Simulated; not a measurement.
# YO6Ba2Nb, a composed functional: a self-consistent calculation at fixed positions

Program: an electronic-structure code (development build), plane waves with its own PAW datasets. The cell is strained, with displaced atoms. It was generated, and needn't be a real material.

## Input

Lengths are in Å, energies in eV and positions fractional. Keys for the starting density, mixing and convergence are left out.

```yaml
crystal:
  lattice:
    - [0.03154, 4.1474, 4.231226]
    - [4.18797, -0.008346, 4.271112]
    - [4.287126, 4.286443, -0.107503]
  atoms:
    - { symbol: "Y", position: [0.998717, 0.036011, 0.999617] }
    - { symbol: O, position: [0.755859, 0.217282, 0.315621] }
    - { symbol: O, position: [0.247658, 0.780415, 0.235704] }
    - { symbol: O, position: [0.179737, 0.748743, 0.734851] }
    - { symbol: O, position: [0.757004, 0.237085, 0.745476] }
    - { symbol: O, position: [0.25628, 0.279901, 0.727776] }
    - { symbol: O, position: [0.770299, 0.685152, 0.283168] }
    - { symbol: Ba, position: [0.196467, 0.263442, 0.292998] }
    - { symbol: Ba, position: [0.824581, 0.747811, 0.706815] }
    - { symbol: Nb, position: [0.50444, 0.513069, 0.487166] }
kpoints:
  mp_grid: { grid: [4, 4, 4], shift: [0.5, 0.5, 0.0] }
magnetization:
  spin_polarized: false
scf:
  occupations: { method: fermi_dirac }
  lower_state_search: "off"
hamiltonian:
  pseudopotentials: { kind: paw }
  xc:
    exchange: { pbe: { weight: 1.0, kappa: 0.503, mu: 0.1091 } }
    correlation: lyp
basis:
  ecutwfc: 420
```

## Result

- Free energy: -23271.5600 eV per cell, -2327.1560 eV per atom (its zero depends on the PAW datasets)
- Energy extrapolated to zero smearing: -23271.5600 eV per cell
- Valence electrons: 80
- k-points at the start of the run: 32
- Spin: not polarised

Electrons near each atom are the smooth valence density's integral over a sphere (radii in Å: Y 1.40, O 0.95, Ba 1.40, Nb 1.40). The spheres may overlap, only waves up to 11 Å⁻¹ are summed, and the values aren't ionic charges.

| Atom | Electrons |
|---|---|
| Y 1 | 9.35 |
| O 2 | 5.73 |
| O 3 | 5.69 |
| O 4 | 5.71 |
| O 5 | 5.67 |
| O 6 | 5.69 |
| O 7 | 5.71 |
| Ba 8 | 7.41 |
| Ba 9 | 7.54 |
| Nb 10 | 11.72 |

Long-wave Fourier components of the smooth valence density, as the integral over the cell of the density times exp(-iG·r), in electrons:

| h k l | d, Å | Re | Im |
|---|---|---|---|
| 0 0 1 | 5.039 | -9.52 | -0.09 |
| 0 1 0 | 4.884 | -3.11 | -1.28 |
| 1 1 1 | 4.874 | -8.84 | -1.98 |
| 1 0 0 | 4.823 | 6.61 | 0.49 |
| 1 1 0 | 4.303 | 15.8 | 0.74 |
| 0 1 1 | 4.220 | 15.9 | 0.13 |
| 1 0 1 | 4.218 | 13.9 | -0.04 |
| 0 1 -1 | 3.065 | 10.1 | -0.45 |
| 1 0 -1 | 3.036 | 9.04 | -4.55 |
| 1 1 2 | 3.030 | 11.4 | -2.21 |
| 1 2 1 | 2.990 | 10.2 | -7.61 |
| 2 1 1 | 2.962 | 6.37 | 1.13 |
| 1 -1 0 | 2.939 | 8.48 | -1.41 |
| 1 1 -1 | 2.629 | 5.59 | -0.48 |

This state isn't known to be the ground state.
